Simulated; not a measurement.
# Br8RhHg2Rb2, PBE: a self-consistent calculation at fixed positions

Program: an electronic-structure code (development build), plane waves with its own PAW datasets. The cell is a known structure type with other elements put in, at an estimated volume. It was generated, and needn't be a real material.

## Input

Lengths are in Å, energies in eV and positions fractional. Keys for the starting density, mixing and convergence are left out.

```yaml
crystal:
  lattice:
    - [5.963873, 3.571179, 0.0]
    - [5.963873, -3.571179, 0.0]
    - [3.441374, 0.0, -9.718134]
  atoms:
    - { symbol: Br, position: [0.9144, 0.9144, 0.695] }
    - { symbol: Br, position: [0.0856, 0.0856, 0.305] }
    - { symbol: Rh, position: [0.0, 0.0, 0.0] }
    - { symbol: Br, position: [0.3484, 0.3484, 0.4979] }
    - { symbol: Br, position: [0.6516, 0.6516, 0.5021] }
    - { symbol: Br, position: [0.8968, 0.373, 0.8663] }
    - { symbol: Br, position: [0.627, 0.1032, 0.1337] }
    - { symbol: Br, position: [0.1032, 0.627, 0.1337] }
    - { symbol: Br, position: [0.373, 0.8968, 0.8663] }
    - { symbol: Hg, position: [0.1321, 0.1321, 0.6074] }
    - { symbol: Hg, position: [0.8679, 0.8679, 0.3926] }
    - { symbol: Rb, position: [0.3973, 0.3973, 0.8335] }
    - { symbol: Rb, position: [0.6027, 0.6027, 0.1665] }
kpoints:
  mp_grid: { grid: [3, 3, 2], shift: [0.5, 0.5, 0.5] }
magnetization:
  spin_polarized: false
scf:
  occupations: { method: fermi_dirac }
  lower_state_search: "off"
hamiltonian:
  pseudopotentials: { kind: paw }
  xc: pbe
basis:
  ecutwfc: 420
```

## Result

- Free energy: -62840.0067 eV per cell, -4833.8467 eV per atom (its zero depends on the PAW datasets)
- Energy extrapolated to zero smearing: -62839.8633 eV per cell
- Valence electrons: 131
- k-points at the start of the run: 6
- Spin: not polarised

Electrons near each atom are the smooth valence density's integral over a sphere (radii in Å: Br 1.40, Rh 1.40, Hg 1.40, Rb 1.40). The spheres may overlap, only waves up to 11 Å⁻¹ are summed, and the values aren't ionic charges.

| Atom | Electrons |
|---|---|
| Br 1 | 6.08 |
| Br 2 | 6.08 |
| Rh 3 | 16.22 |
| Br 4 | 6.09 |
| Br 5 | 6.09 |
| Br 6 | 6.14 |
| Br 7 | 6.14 |
| Br 8 | 6.14 |
| Br 9 | 6.14 |
| Hg 10 | 18.55 |
| Hg 11 | 18.55 |
| Rb 12 | 7.45 |
| Rb 13 | 7.45 |

Long-wave Fourier components of the smooth valence density, as its integral over the cell times exp(-iG·r), in electrons:

| h k l | d, Å | Re | Im |
|---|---|---|---|
| 0 0 1 | 9.718 | -5.23 | 0.00 |
| 0 1 0 | 6.029 | 31.5 | 0.00 |
| 1 0 0 | 6.029 | 31.5 | 0.00 |
| 1 1 1 | 5.773 | 36.5 | 0.00 |
| 1 1 0 | 5.622 | 14.3 | 0.00 |
| 1 0 1 | 5.591 | 13.5 | 0.00 |
| 0 1 1 | 5.591 | 13.5 | 0.00 |
| 0 0 2 | 4.859 | 15.0 | 0.00 |
| 0 1 -1 | 4.756 | -22.3 | 0.00 |
| 1 0 -1 | 4.756 | -22.3 | 0.00 |
| 1 1 2 | 4.492 | -12.1 | 0.00 |
| 1 1 -1 | 4.285 | 1.54 | 0.00 |
| 0 1 2 | 4.165 | -0.81 | 0.00 |
| 1 0 2 | 4.165 | -0.81 | 0.00 |

This state isn't known to be the ground state.
